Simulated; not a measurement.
# YCaO4Si, PBE: a self-consistent calculation at fixed positions

Program: an electronic-structure code (development build), plane waves with its own PAW datasets. The cell is a known structure type with other elements put in, then strained and with its atoms displaced. It was generated, and needn't be a real material.

## Input

Lengths are in Å, energies in eV and positions fractional. Keys for the starting density, mixing and convergence are left out.

```yaml
crystal:
  lattice:
    - [0.05406, 5.088372, -0.046547]
    - [5.17556, 0.05406, -0.109149]
    - [2.699284, 2.60724, -3.885234]
  atoms:
    - { symbol: "Y", position: [0.524638, 0.49475, 0.990199] }
    - { symbol: Ca, position: [0.763608, 0.241232, 0.49476] }
    - { symbol: O, position: [0.343968, 0.434799, 0.704954] }
    - { symbol: O, position: [0.613351, 0.030772, 0.254353] }
    - { symbol: O, position: [0.010179, 0.878786, 0.713412] }
    - { symbol: O, position: [0.143687, 0.709134, 0.261669] }
    - { symbol: Si, position: [0.007039, 0.014107, 0.999744] }
kpoints:
  mp_grid: { grid: [4, 4, 5], shift: [0.5, 0.5, 0.0] }
magnetization:
  spin_polarized: false
scf:
  occupations: { method: fermi_dirac }
  lower_state_search: "off"
hamiltonian:
  pseudopotentials: { kind: paw }
  xc: pbe
basis:
  ecutwfc: 420
```

## Result

- Free energy: -8574.8876 eV per cell, -1224.9839 eV per atom (its zero depends on the PAW datasets)
- Energy extrapolated to zero smearing: -8574.8368 eV per cell
- Valence electrons: 49
- k-points at the start of the run: 40
- Spin: not polarised

Electrons near each atom are the smooth valence density's integral over a sphere (radii in Å: Y 1.40, Ca 1.40, O 0.95, Si 1.40). The spheres may overlap, only waves up to 11 Å⁻¹ are summed, and the values aren't ionic charges.

| Atom | Electrons |
|---|---|
| Y 1 | 8.91 |
| Ca 2 | 8.64 |
| O 3 | 5.57 |
| O 4 | 5.65 |
| O 5 | 5.56 |
| O 6 | 5.59 |
| Si 7 | 4.00 |

Long-wave Fourier components of the smooth valence density, as its integral over the cell times exp(-iG·r), in electrons:

| h k l | d, Å | Re | Im |
|---|---|---|---|
| 0 1 1 | 4.365 | -2.86 | 0.86 |
| 1 0 1 | 4.264 | -2.24 | -1.90 |
| 1 0 0 | 4.194 | -2.90 | 2.55 |
| 0 1 0 | 4.194 | -2.03 | -1.80 |
| 0 0 1 | 3.804 | -1.64 | -0.08 |
| 1 1 1 | 3.664 | 0.03 | 1.59 |
| 1 -1 0 | 3.590 | -0.15 | -0.70 |
| 1 1 2 | 2.698 | 9.75 | -14.0 |
| 1 -1 -1 | 2.634 | 7.47 | -15.3 |
| 1 -1 1 | 2.589 | 9.82 | 12.3 |
| 0 2 1 | 2.586 | -1.14 | 2.20 |
| 1 1 0 | 2.584 | 13.6 | 12.3 |
| 2 0 1 | 2.543 | -1.80 | 0.45 |
| 0 1 2 | 2.317 | -5.24 | -8.11 |

This state isn't known to be the ground state.
